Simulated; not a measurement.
# Se2CrK, PBE: a self-consistent calculation at fixed positions

Program: an electronic-structure code (development build), plane waves with its own PAW datasets. The cell is strained, with displaced atoms. It was generated, and needn't be a real material.

## Input

Lengths are in Å, energies in eV and positions fractional. Keys for the starting density, mixing and convergence are left out.

```yaml
crystal:
  lattice:
    - [0.001135, 3.808201, -0.002715]
    - [3.300765, -1.903118, -0.002421]
    - [-1.089812, 1.909053, -7.422356]
  atoms:
    - { symbol: Se, position: [0.865858, 0.766592, 0.142434] }
    - { symbol: Se, position: [0.262546, 0.260622, 0.803922] }
    - { symbol: Cr, position: [0.486637, 0.941803, 0.99475] }
    - { symbol: K, position: [0.02914, 0.557745, 0.498263] }
kpoints:
  mp_grid: { grid: [6, 6, 3], shift: [0.5, 0.5, 0.5] }
magnetization:
  spin_polarized: false
scf:
  occupations: { method: fermi_dirac }
  lower_state_search: "off"
hamiltonian:
  pseudopotentials: { kind: paw }
  xc: pbe
basis:
  ecutwfc: 420
```

## Result

- Free energy: -15855.1786 eV per cell, -3963.7946 eV per atom (its zero depends on the PAW datasets)
- Energy extrapolated to zero smearing: -15855.0857 eV per cell
- Valence electrons: 55
- k-points at the start of the run: 54
- Spin: not polarised

Electrons near each atom are the smooth valence density's integral over a sphere (radii in Å: Se 1.40, Cr 1.40, K 1.40). The spheres may overlap, only waves up to 11 Å⁻¹ are summed, and the values aren't ionic charges.

| Atom | Electrons |
|---|---|
| Se 1 | 15.25 |
| Se 2 | 15.08 |
| Cr 3 | 13.49 |
| K 4 | 7.88 |

Long-wave Fourier components of the smooth valence density, as its integral over the cell times exp(-iG·r), in electrons:

| h k l | d, Å | Re | Im |
|---|---|---|---|
| 0 0 1 | 7.422 | 19.3 | 2.80 |
| 0 0 2 | 3.711 | 4.04 | -3.52 |
| 0 1 0 | 3.267 | 4.60 | 5.45 |
| 1 0 0 | 3.263 | 2.23 | -4.75 |
| 1 -1 1 | 3.262 | 0.29 | 2.81 |
| 1 0 1 | 3.166 | 6.75 | -5.45 |
| 0 1 -1 | 3.163 | -4.82 | 6.21 |
| 1 -1 0 | 3.162 | 5.92 | -5.00 |
| 0 1 1 | 2.843 | 31.3 | 3.46 |
| 1 -1 2 | 2.837 | -29.4 | 0.65 |
| 1 0 -1 | 2.835 | -25.6 | 8.09 |
| 1 0 2 | 2.654 | 8.59 | -2.89 |
| 1 -1 -1 | 2.650 | 9.03 | -3.38 |
| 0 1 -2 | 2.649 | -11.5 | 11.3 |

This state isn't known to be the ground state.
